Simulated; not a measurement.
# S8CuFeCr4, a composed functional: a self-consistent calculation at fixed positions

Program: an electronic-structure code (development build), plane waves with its own PAW datasets. The cell is disordered. It was generated, and needn't be a real material.

## Input

Lengths are in Å, energies in eV and positions fractional. Keys for the starting density, mixing and convergence are left out.

```yaml
crystal:
  lattice:
    - [5.970717, 0.444536, 0.763675]
    - [-0.419555, 8.166195, 0.142562]
    - [0.716225, -0.006801, 5.560935]
  atoms:
    - { symbol: S, position: [0.623304, 0.914439, 0.374368] }
    - { symbol: S, position: [0.842105, 0.274375, 0.998073] }
    - { symbol: S, position: [0.446138, 0.751504, 0.997574] }
    - { symbol: S, position: [0.914626, 0.068719, 0.582136] }
    - { symbol: S, position: [0.42157, 0.237775, 0.08659] }
    - { symbol: S, position: [0.21132, 0.465704, 0.936676] }
    - { symbol: S, position: [0.256515, 0.978493, 0.265016] }
    - { symbol: S, position: [0.147986, 0.058196, 0.886268] }
    - { symbol: Cu, position: [0.968063, 0.37423, 0.397183] }
    - { symbol: Fe, position: [0.8288, 0.578668, 0.820462] }
    - { symbol: Cr, position: [0.532468, 0.512393, 0.302007] }
    - { symbol: Cr, position: [0.505518, 0.211578, 0.587199] }
    - { symbol: Cr, position: [0.994476, 0.714535, 0.230602] }
    - { symbol: Cr, position: [0.23904, 0.756846, 0.624861] }
kpoints:
  mp_grid: { grid: [3, 3, 4], shift: [0.5, 0.0, 0.5] }
magnetization:
  spin_polarized: false
scf:
  occupations: { method: fermi_dirac, width: 0.1256 }
  lower_state_search: "off"
hamiltonian:
  pseudopotentials: { kind: paw }
  xc: { exchange: { slater: 0.13, pbe: 0.87 }, correlation: pbesol }
basis:
  ecutwfc: 420
```

## Result

- Free energy: -31748.3400 eV per cell, -2267.7386 eV per atom (its zero depends on the PAW datasets)
- Energy extrapolated to zero smearing: -31747.6597 eV per cell
- Valence electrons: 139
- k-points at the start of the run: 18
- Spin: not polarised

Electrons near each atom are the smooth valence density's integral over a sphere (radii in Å: S 1.32, Cu 1.40, Fe 1.40, Cr 1.40). The spheres may overlap, only waves up to 11 Å⁻¹ are summed, and the values aren't ionic charges.

| Atom | Electrons |
|---|---|
| S 1 | 5.13 |
| S 2 | 5.08 |
| S 3 | 5.15 |
| S 4 | 5.12 |
| S 5 | 5.22 |
| S 6 | 5.09 |
| S 7 | 5.27 |
| S 8 | 5.19 |
| Cu 9 | 18.14 |
| Fe 10 | 15.08 |
| Cr 11 | 12.77 |
| Cr 12 | 12.78 |
| Cr 13 | 12.79 |
| Cr 14 | 12.83 |

Long-wave Fourier components of the smooth valence density, as its integral over the cell times exp(-iG·r), in electrons:

| h k l | d, Å | Re | Im |
|---|---|---|---|
| 0 1 0 | 8.176 | -24.3 | 1.39 |
| 1 0 0 | 5.840 | 11.2 | 0.11 |
| 0 0 1 | 5.426 | -15.9 | -9.17 |
| 1 1 0 | 4.805 | -1.31 | -8.32 |
| 1 -1 0 | 4.700 | -19.0 | -22.3 |
| 1 0 1 | 4.593 | 2.26 | -2.02 |
| 0 1 1 | 4.528 | -3.55 | 16.7 |
| 0 1 -1 | 4.514 | -0.94 | 1.77 |
| 0 2 0 | 4.088 | -9.59 | -4.13 |
| 1 1 1 | 4.041 | -6.67 | -2.91 |
| 1 -1 1 | 3.969 | 22.0 | -10.4 |
| 1 0 -1 | 3.554 | -0.41 | 4.41 |
| 1 2 0 | 3.386 | 5.05 | 19.8 |
| 1 -2 0 | 3.313 | -6.97 | 3.83 |

This state isn't known to be the ground state.
